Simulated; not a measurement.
# O4Al2Rb2, PBE: a self-consistent calculation at fixed positions

Program: an electronic-structure code (development build), plane waves with its own PAW datasets. The cell is strained, with displaced atoms. It was generated, and needn't be a real material.

## Input

Lengths are in Å, energies in eV and positions fractional. Keys for the starting density, mixing and convergence are left out.

```yaml
crystal:
  lattice:
    - [-0.021265, 3.93812, 4.092774]
    - [4.029271, -0.071114, 4.142622]
    - [4.027153, 3.985851, -0.068996]
  atoms:
    - { symbol: O, position: [0.129151, 0.127953, 0.113301] }
    - { symbol: O, position: [0.632839, 0.114591, 0.131614] }
    - { symbol: O, position: [0.133133, 0.131559, 0.618571] }
    - { symbol: O, position: [0.12694, 0.618998, 0.118651] }
    - { symbol: Al, position: [0.005678, 0.00148, 0.995006] }
    - { symbol: Al, position: [0.24717, 0.257883, 0.240629] }
    - { symbol: Rb, position: [0.49897, 0.502356, 0.489744] }
    - { symbol: Rb, position: [0.744451, 0.754946, 0.75146] }
kpoints:
  mp_grid: { grid: [4, 4, 4], shift: [0.0, 0.5, 0.0] }
magnetization:
  spin_polarized: false
scf:
  occupations: { method: fermi_dirac }
  lower_state_search: "off"
hamiltonian:
  pseudopotentials: { kind: paw }
  xc: pbe
basis:
  ecutwfc: 420
```

## Result

- Free energy: -9889.3666 eV per cell, -1236.1708 eV per atom (its zero depends on the PAW datasets)
- Energy extrapolated to zero smearing: -9889.3666 eV per cell
- Valence electrons: 48
- k-points at the start of the run: 32
- Spin: not polarised

Electrons near each atom are the smooth valence density's integral over a sphere (radii in Å: O 0.95, Al 1.40, Rb 1.40). The spheres may overlap, only waves up to 11 Å⁻¹ are summed, and the values aren't ionic charges.

| Atom | Electrons |
|---|---|
| O 1 | 5.84 |
| O 2 | 5.80 |
| O 3 | 5.78 |
| O 4 | 5.80 |
| Al 5 | 4.45 |
| Al 6 | 4.48 |
| Rb 7 | 7.46 |
| Rb 8 | 7.46 |

Long-wave Fourier components of the smooth valence density, as the integral over the cell of the density times exp(-iG·r), in electrons:

| h k l | d, Å | Re | Im |
|---|---|---|---|
| 0 1 0 | 4.737 | 3.02 | -3.08 |
| 0 0 1 | 4.732 | 3.28 | -3.24 |
| 1 0 0 | 4.660 | 2.66 | -3.26 |
| 1 1 1 | 4.628 | 3.12 | 2.48 |
| 1 1 0 | 4.151 | -0.97 | -0.06 |
| 0 1 1 | 4.039 | 0.01 | 0.49 |
| 1 0 1 | 3.996 | 0.94 | 0.17 |
| 0 1 -1 | 2.922 | 8.69 | -0.03 |
| 1 0 -1 | 2.902 | 8.62 | -0.33 |
| 1 2 1 | 2.888 | 8.52 | -0.77 |
| 1 -1 0 | 2.849 | 8.40 | 1.03 |
| 2 1 1 | 2.838 | 8.26 | 0.46 |
| 1 1 2 | 2.832 | 8.24 | 0.20 |
| 1 1 -1 | 2.510 | -8.81 | 8.83 |

This state isn't known to be the ground state.
